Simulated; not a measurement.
# MnS2Sr, a composed functional: a self-consistent calculation at fixed positions

Program: an electronic-structure code (development build), plane waves with its own PAW datasets. The cell is a known structure type with other elements put in, at an estimated volume. It was generated, and needn't be a real material.

## Input

Lengths are in Å, energies in eV and positions fractional. Keys for the starting density, mixing and convergence are left out.

```yaml
crystal:
  lattice:
    - [3.71188616, 0.0, 0.0]
    - [-1.85594308, 3.21459024, 0.0]
    - [0.0, 0.0, 6.20724483]
  atoms:
    - { symbol: Mn, position: [0.0, 0.0, 0.0], spin: -0.13 }
    - { symbol: S, position: [0.3333, 0.6667, 0.25] }
    - { symbol: S, position: [0.6667, 0.3333, 0.75] }
    - { symbol: Sr, position: [0.0, 0.0, 0.5] }
kpoints:
  mp_grid: { grid: [3, 3, 2], shift: [0, 0, 0] }
magnetization:
  spin_polarized: true
scf:
  occupations: { method: cold, width: 0.1198 }
hamiltonian:
  pseudopotentials: { kind: paw }
  xc:
    exchange: pbe
    correlation: pbe
    exx: { coeff: 0.214, omega: 0.2 }
basis:
  ecutwfc: 420
```

## Result

The hybrid ran on the mesh above. Its free energy and density were then corrected to a 6×6×3 mesh, by adding the change that a PBE run showed between the two meshes.

- Free energy: -9254.1092 eV per cell, -2313.5273 eV per atom (its zero depends on the PAW datasets)
- Valence electrons: 37
- k-points at the start of the run: 8
- Spin: collinear
- Total spin moment of the cell: about -5.0 μB

Electrons near each atom are the smooth valence density's integral over a sphere (radii in Å: Mn 1.40, S 1.32, Sr 1.40). The spheres may overlap, only waves up to 11 Å⁻¹ are summed, and the values aren't ionic charges. The spin moments are the program's own, from other spheres that don't overlap.

| Atom | Electrons | Spin moment, μB |
|---|---|---|
| Mn 1 | 13.88 | -4.47 |
| S 2 | 5.57 | -0.07 |
| S 3 | 5.57 | -0.07 |
| Sr 4 | 8.45 | -0.03 |

Long-wave Fourier components of the smooth valence density, as its integral over the cell times exp(-iG·r), in electrons:

| h k l | d, Å | Re | Im |
|---|---|---|---|
| 0 0 1 | 6.207 | 5.40 | 0.00 |
| 0 1 0 | 3.215 | 12.8 | 0.00 |
| 1 0 0 | 3.215 | 12.8 | 0.00 |
| 1 -1 0 | 3.215 | 12.8 | 0.00 |
| 0 0 2 | 3.104 | 9.59 | 0.00 |
| 0 1 1 | 2.854 | 9.89 | 0.00 |
| 0 1 -1 | 2.854 | 1.31 | 0.00 |
| 1 0 1 | 2.854 | 1.31 | 0.00 |
| 1 0 -1 | 2.854 | 9.89 | 0.00 |
| 1 -1 1 | 2.854 | 9.89 | 0.00 |
| 1 -1 -1 | 2.854 | 1.31 | 0.00 |
| 0 1 2 | 2.233 | 12.5 | 0.00 |
| 0 1 -2 | 2.233 | 12.8 | 0.00 |
| 1 0 2 | 2.233 | 12.8 | 0.00 |

This state isn't known to be the ground state.
